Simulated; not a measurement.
# Tl2H2Sr, a composed functional: a self-consistent calculation at fixed positions

Program: an electronic-structure code (development build), plane waves with its own PAW datasets. The cell is a known structure type with other elements put in, at an estimated volume. It was generated, and needn't be a real material.

## Input

Lengths are in Å, energies in eV and positions fractional. Keys for the starting density, mixing and convergence are left out.

```yaml
crystal:
  lattice:
    - [2.423969, 4.198434, 0.0]
    - [-2.423969, 4.198434, 0.0]
    - [0.0, 0.0, 5.185391]
  atoms:
    - { symbol: Tl, position: [0.3333, 0.3334, 0.4656] }
    - { symbol: Tl, position: [0.6667, 0.6666, 0.5344] }
    - { symbol: H, position: [0.3333, 0.3334, 0.1067] }
    - { symbol: H, position: [0.6667, 0.6666, 0.8933] }
    - { symbol: Sr, position: [0.0, 0.0, 0.0] }
kpoints:
  mp_grid: { grid: [4, 4, 4], shift: [0.0, 0.0, 0.0] }
magnetization:
  spin_polarized: false
scf:
  occupations: { method: fermi_dirac }
  lower_state_search: "off"
hamiltonian:
  pseudopotentials: { kind: paw }
  xc: { exchange: { rpbe: 0.76, b88: 0.24 }, correlation: vwn5 }
basis:
  ecutwfc: 420
```

## Result

- Free energy: -26754.0689 eV per cell, -5350.8138 eV per atom (its zero depends on the PAW datasets)
- Energy extrapolated to zero smearing: -26754.0597 eV per cell
- Valence electrons: 38
- k-points at the start of the run: 24
- Spin: not polarised

Electrons near each atom are the smooth valence density's integral over a sphere (radii in Å: Tl 1.40, H 0.66, Sr 1.40). The spheres may overlap, only waves up to 11 Å⁻¹ are summed, and the values aren't ionic charges.

| Atom | Electrons |
|---|---|
| Tl 1 | 11.53 |
| Tl 2 | 11.53 |
| H 3 | 0.68 |
| H 4 | 0.68 |
| Sr 5 | 7.94 |

Long-wave Fourier components of the smooth valence density, as its integral over the cell times exp(-iG·r), in electrons:

| h k l | d, Å | Re | Im |
|---|---|---|---|
| 0 0 1 | 5.185 | -11.6 | 0.00 |
| 0 1 0 | 4.198 | -3.92 | 0.00 |
| 1 0 0 | 4.198 | -3.91 | 0.00 |
| 1 1 0 | 4.198 | -3.91 | 0.00 |
| 0 1 1 | 3.263 | 8.20 | 0.00 |
| 0 1 -1 | 3.263 | 15.4 | 0.00 |
| 1 0 1 | 3.263 | 8.19 | 0.00 |
| 1 0 -1 | 3.263 | 15.4 | 0.00 |
| 1 1 1 | 3.263 | 15.4 | 0.00 |
| 1 1 -1 | 3.263 | 8.19 | 0.00 |
| 0 0 2 | 2.593 | 14.8 | 0.00 |
| 1 -1 0 | 2.424 | 15.2 | 0.00 |
| 1 2 0 | 2.424 | 15.2 | 0.00 |
| 2 1 0 | 2.424 | 15.2 | 0.00 |

This state isn't known to be the ground state.
